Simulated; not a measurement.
# Si8Li4Ca3, PBE: a self-consistent calculation at fixed positions

Program: an electronic-structure code (development build), plane waves with its own PAW datasets. The cell is a crystal's, with a point defect. It was generated, and needn't be a real material.

## Input

Lengths are in Å, energies in eV and positions fractional. Keys for the starting density, mixing and convergence are left out.

```yaml
crystal:
  lattice:
    - [8.195277, -0.326249, 0.018738]
    - [-0.155357, 3.932171, -0.053057]
    - [0.025102, -0.149258, 10.843157]
  atoms:
    - { symbol: Si, position: [0.213838, 0.221108, 0.429249] }
    - { symbol: Si, position: [0.27773, 0.742626, 0.933566] }
    - { symbol: Si, position: [0.757326, 0.306207, 0.043946] }
    - { symbol: Si, position: [0.784949, 0.75425, 0.560316] }
    - { symbol: Li, position: [0.991261, 0.262662, 0.617101] }
    - { symbol: Li, position: [0.490587, 0.77439, 0.124967] }
    - { symbol: Li, position: [0.460649, 0.299682, 0.896835] }
    - { symbol: Li, position: [0.98365, 0.753003, 0.385171] }
    - { symbol: Si, position: [0.659494, 0.231291, 0.657474] }
    - { symbol: Si, position: [0.866096, 0.775931, 0.167089] }
    - { symbol: Si, position: [0.190835, 0.247374, 0.855606] }
    - { symbol: Si, position: [0.328186, 0.756666, 0.331783] }
    - { symbol: Ca, position: [0.360244, 0.696481, 0.667744] }
    - { symbol: Ca, position: [0.650001, 0.346731, 0.377529] }
    - { symbol: Ca, position: [0.840748, 0.723873, 0.815653] }
kpoints:
  mp_grid: { grid: [3, 5, 2], shift: [0.5, 0.5, 0.0] }
magnetization:
  spin_polarized: false
scf:
  occupations: { method: fermi_dirac }
  lower_state_search: "off"
hamiltonian:
  pseudopotentials: { kind: paw }
  xc: pbe
basis:
  ecutwfc: 420
```

## Result

- Free energy: -11356.3911 eV per cell, -757.0927 eV per atom (its zero depends on the PAW datasets)
- Energy extrapolated to zero smearing: -11356.3064 eV per cell
- Valence electrons: 74
- k-points at the start of the run: 16
- Spin: not polarised

Electrons near each atom are the smooth valence density's integral over a sphere (radii in Å: Si 1.40, Li 1.40, Ca 1.40). The spheres may overlap, only waves up to 11 Å⁻¹ are summed, and the values aren't ionic charges.

| Atom | Electrons |
|---|---|
| Si 1 | 3.20 |
| Si 2 | 3.46 |
| Si 3 | 3.10 |
| Si 4 | 3.40 |
| Li 5 | 2.74 |
| Li 6 | 2.58 |
| Li 7 | 2.97 |
| Li 8 | 2.81 |
| Si 9 | 3.32 |
| Si 10 | 3.03 |
| Si 11 | 3.48 |
| Si 12 | 3.17 |
| Ca 13 | 8.42 |
| Ca 14 | 8.44 |
| Ca 15 | 8.46 |

Long-wave Fourier components of the smooth valence density, as its integral over the cell times exp(-iG·r), in electrons:

| h k l | d, Å | Re | Im |
|---|---|---|---|
| 0 0 1 | 10.840 | -7.15 | 9.79 |
| 1 0 0 | 8.176 | -4.92 | 6.80 |
| 1 0 1 | 6.537 | 5.75 | 1.53 |
| 1 0 -1 | 6.518 | -1.43 | -2.32 |
| 0 0 2 | 5.420 | -4.59 | 7.78 |
| 1 0 2 | 4.524 | -1.60 | 1.51 |
| 1 0 -2 | 4.511 | 1.71 | -2.67 |
| 2 0 0 | 4.088 | -9.35 | 9.91 |
| 0 1 0 | 3.922 | -7.41 | 7.58 |
| 2 0 1 | 3.829 | -11.2 | 1.99 |
| 2 0 -1 | 3.821 | 12.1 | 8.56 |
| 0 1 -1 | 3.720 | 8.12 | 4.06 |
| 0 1 1 | 3.656 | -3.99 | 1.86 |
| 1 -1 0 | 3.650 | 0.17 | -5.35 |

This state isn't known to be the ground state.
